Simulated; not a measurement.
# Se4CdIn2, PBE: a self-consistent calculation at fixed positions

Program: an electronic-structure code (development build), plane waves with its own PAW datasets. The cell is a known structure type with other elements put in, then strained and with its atoms displaced. It was generated, and needn't be a real material.

## Input

Lengths are in Å, energies in eV and positions fractional. Keys for the starting density, mixing and convergence are left out.

```yaml
crystal:
  lattice:
    - [0.016656, 6.126238, 0.018648]
    - [6.324425, 0.016656, -0.033291]
    - [3.201414, 3.054153, -5.654711]
  atoms:
    - { symbol: Se, position: [0.340436, 0.372056, 0.743802] }
    - { symbol: Se, position: [0.639791, 0.10603, 0.229154] }
    - { symbol: Se, position: [0.904409, 0.900667, 0.736722] }
    - { symbol: Se, position: [0.106971, 0.630045, 0.270243] }
    - { symbol: Cd, position: [0.515617, 0.504332, 0.991652] }
    - { symbol: In, position: [0.769321, 0.244237, 0.471299] }
    - { symbol: In, position: [0.019892, 0.01897, 0.998819] }
kpoints:
  mp_grid: { grid: [4, 4, 3], shift: [0.0, 0.5, 0.5] }
magnetization:
  spin_polarized: false
scf:
  occupations: { method: fermi_dirac }
  lower_state_search: "off"
hamiltonian:
  pseudopotentials: { kind: paw }
  xc: pbe
basis:
  ecutwfc: 420
```

## Result

- Free energy: -41329.6863 eV per cell, -5904.2409 eV per atom (its zero depends on the PAW datasets)
- Energy extrapolated to zero smearing: -41329.6863 eV per cell
- Valence electrons: 110
- k-points at the start of the run: 24
- Spin: not polarised

Electrons near each atom are the smooth valence density's integral over a sphere (radii in Å: Se 1.40, Cd 1.40, In 1.40). The spheres may overlap, only waves up to 11 Å⁻¹ are summed, and the values aren't ionic charges.

| Atom | Electrons |
|---|---|
| Se 1 | 15.06 |
| Se 2 | 15.09 |
| Se 3 | 15.01 |
| Se 4 | 15.00 |
| Cd 5 | 18.60 |
| In 6 | 11.43 |
| In 7 | 11.69 |

Long-wave Fourier components of the smooth valence density, as its integral over the cell times exp(-iG·r), in electrons:

| h k l | d, Å | Re | Im |
|---|---|---|---|
| 0 0 1 | 5.647 | 16.0 | -0.69 |
| 0 1 1 | 5.543 | -3.48 | 6.20 |
| 0 1 0 | 5.493 | -3.36 | -11.7 |
| 1 0 0 | 5.399 | 0.60 | 8.97 |
| 1 0 1 | 5.371 | -3.45 | -6.62 |
| 1 1 1 | 4.412 | 16.6 | -3.07 |
| 1 -1 0 | 4.388 | 16.4 | 3.47 |
| 1 -1 -1 | 3.485 | 30.8 | -51.0 |
| 1 1 2 | 3.482 | 33.9 | -46.2 |
| 1 1 0 | 3.471 | 31.0 | 41.9 |
| 1 -1 1 | 3.445 | 28.6 | 46.9 |
| 0 1 2 | 3.250 | -8.81 | -14.0 |
| 0 1 -1 | 3.220 | -6.17 | 5.46 |
| 1 0 -1 | 3.216 | -15.9 | -6.17 |

This state isn't known to be the ground state.
